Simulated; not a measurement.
# Se6Sb2Hg2, a composed functional: a self-consistent calculation at fixed positions

Program: an electronic-structure code (development build), plane waves with its own PAW datasets. The cell is a known structure type with other elements put in, at an estimated volume. It was generated, and needn't be a real material.

## Input

Lengths are in Å, energies in eV and positions fractional. Keys for the starting density, mixing and convergence are left out.

```yaml
crystal:
  lattice:
    - [6.808361, 0.0, 0.0]
    - [-3.321646, 5.955573, 0.0]
    - [-2.098591, -2.131631, 7.160431]
  atoms:
    - { symbol: Se, position: [0.0761, 0.3345, 0.1901] }
    - { symbol: Se, position: [0.9239, 0.6655, 0.8099] }
    - { symbol: Se, position: [0.2883, 0.2543, 0.7368] }
    - { symbol: Se, position: [0.7117, 0.7457, 0.2632] }
    - { symbol: Se, position: [0.5024, 0.1401, 0.2804] }
    - { symbol: Se, position: [0.4976, 0.8599, 0.7196] }
    - { symbol: Sb, position: [0.4546, 0.4375, 0.3312] }
    - { symbol: Sb, position: [0.5454, 0.5625, 0.6688] }
    - { symbol: Hg, position: [0.8822, 0.2511, 0.661] }
    - { symbol: Hg, position: [0.1178, 0.7489, 0.339] }
kpoints:
  mp_grid: { grid: [2, 2, 2], shift: [0, 0, 0] }
magnetization:
  spin_polarized: false
scf:
  occupations: { method: fermi_dirac, width: 0.0126 }
hamiltonian:
  pseudopotentials: { kind: paw }
  xc: { preset: r2scan0, exx: 0.233 }
total_charge: 1
basis:
  ecutwfc: 500
```

## Result

The hybrid ran on the mesh above. Its free energy and density were then corrected to a 3×3×3 mesh, by adding the change that an r2SCAN run showed between the two meshes.

- Free energy: -73516.2976 eV per cell, -7351.6298 eV per atom (its zero depends on the PAW datasets)
- Valence electrons: 165
- k-points at the start of the run: 8
- Spin: not polarised

Electrons near each atom are the smooth valence density's integral over a sphere (radii in Å: Se 1.40, Sb 1.40, Hg 1.40). The spheres may overlap, only waves up to 11 Å⁻¹ are summed, and the values aren't ionic charges.

| Atom | Electrons |
|---|---|
| Se 1 | 15.16 |
| Se 2 | 15.16 |
| Se 3 | 15.18 |
| Se 4 | 15.18 |
| Se 5 | 15.15 |
| Se 6 | 15.15 |
| Sb 7 | 13.94 |
| Sb 8 | 13.94 |
| Hg 9 | 18.38 |
| Hg 10 | 18.38 |

Long-wave Fourier components of the smooth valence density, as its integral over the cell times exp(-iG·r), in electrons:

| h k l | d, Å | Re | Im |
|---|---|---|---|
| 0 0 1 | 7.160 | -29.4 | 0.00 |
| 1 -1 0 | 5.845 | 9.26 | 0.00 |
| 0 1 0 | 5.708 | -20.3 | 0.00 |
| 1 0 0 | 5.519 | -8.26 | 0.00 |
| 1 0 -1 | 5.464 | 23.1 | 0.00 |
| 0 1 -1 | 5.253 | -2.21 | 0.00 |
| 1 -1 -1 | 4.773 | 12.8 | 0.00 |
| 1 -1 1 | 4.317 | -10.2 | 0.00 |
| 0 1 1 | 3.948 | 5.91 | 0.00 |
| 1 0 1 | 3.748 | 3.31 | 0.00 |
| 1 0 -2 | 3.697 | 2.82 | 0.00 |
| 0 0 2 | 3.580 | -86.2 | 0.00 |
| 0 1 -2 | 3.518 | 34.8 | 0.00 |
| 1 1 -1 | 3.441 | -48.0 | 0.00 |

This state isn't known to be the ground state.
